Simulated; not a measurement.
# Te2Cu3O6Br2Ni, a composed functional: a self-consistent calculation at fixed positions

Program: an electronic-structure code (development build), plane waves with its own PAW datasets. The cell is a crystal's, with a point defect. It was generated, and needn't be a real material.

## Input

Lengths are in Å, energies in eV and positions fractional. Keys for the starting density, mixing and convergence are left out.

```yaml
crystal:
  lattice:
    - [-8.239981, 0.016112, 0.105383]
    - [-1.450322, -3.315637, 4.536409]
    - [-1.462658, 3.305781, 4.525587]
  atoms:
    - { symbol: Te, position: [0.755066, 0.647981, 0.662293] }
    - { symbol: Te, position: [0.232661, 0.340285, 0.334341] }
    - { symbol: Cu, position: [0.636247, 0.099703, 0.082739] }
    - { symbol: Cu, position: [0.359787, 0.917348, 0.921515] }
    - { symbol: O, position: [0.636471, 0.392154, 0.779888] }
    - { symbol: O, position: [0.371499, 0.238202, 0.605017] }
    - { symbol: O, position: [0.367414, 0.60076, 0.235786] }
    - { symbol: O, position: [0.636868, 0.777893, 0.38726] }
    - { symbol: Cu, position: [0.504217, 0.489472, 0.489577] }
    - { symbol: O, position: [0.372472, 0.128037, 0.14949] }
    - { symbol: O, position: [0.624398, 0.882338, 0.859588] }
    - { symbol: Br, position: [0.85731, 0.210817, 0.2116] }
    - { symbol: Br, position: [0.138948, 0.804223, 0.771567] }
    - { symbol: Ni, position: [0.928404, 0.808985, 0.156214] }
kpoints:
  mp_grid: { grid: [3, 4, 4], shift: [0.5, 0.5, 0.5] }
magnetization:
  spin_polarized: false
scf:
  occupations: { method: fermi_dirac }
  lower_state_search: "off"
hamiltonian:
  pseudopotentials: { kind: paw }
  xc: { exchange: pbe, correlation: none }
total_charge: -1
basis:
  ecutwfc: 420
```

## Result

- Free energy: -48188.0689 eV per cell, -3442.0049 eV per atom (its zero depends on the PAW datasets)
- Energy extrapolated to zero smearing: -48187.9536 eV per cell
- Valence electrons: 158
- k-points at the start of the run: 24
- Spin: not polarised

Electrons near each atom are the smooth valence density's integral over a sphere (radii in Å: Te 1.40, Cu 1.40, O 0.95, Br 1.40, Ni 1.38). The spheres may overlap, only waves up to 11 Å⁻¹ are summed, and the values aren't ionic charges.

| Atom | Electrons |
|---|---|
| Te 1 | 14.71 |
| Te 2 | 14.53 |
| Cu 3 | 18.77 |
| Cu 4 | 18.52 |
| O 5 | 5.80 |
| O 6 | 5.68 |
| O 7 | 5.72 |
| O 8 | 5.72 |
| Cu 9 | 18.97 |
| O 10 | 5.73 |
| O 11 | 5.65 |
| Br 12 | 6.20 |
| Br 13 | 6.15 |
| Ni 14 | 17.42 |

Long-wave Fourier components of the smooth valence density, as its integral over the cell times exp(-iG·r), in electrons:

| h k l | d, Å | Re | Im |
|---|---|---|---|
| 1 0 0 | 7.812 | -39.8 | 8.02 |
| 0 1 0 | 5.347 | 6.64 | 11.3 |
| 0 0 1 | 5.330 | 10.4 | -15.5 |
| 1 0 1 | 4.858 | 1.63 | -7.22 |
| 1 1 0 | 4.850 | -9.89 | 15.9 |
| 1 1 1 | 4.591 | 26.9 | 9.09 |
| 0 1 1 | 4.512 | 38.8 | 3.83 |
| 1 -1 0 | 4.075 | 16.6 | -14.1 |
| 1 0 -1 | 4.056 | 9.59 | 13.9 |
| 2 0 0 | 3.906 | -5.85 | 9.21 |
| 2 1 1 | 3.568 | 0.40 | 17.9 |
| 2 0 1 | 3.485 | 5.91 | -1.09 |
| 2 1 0 | 3.475 | -17.0 | 12.8 |
| 1 -1 -1 | 3.459 | -68.0 | 3.90 |

This state isn't known to be the ground state.
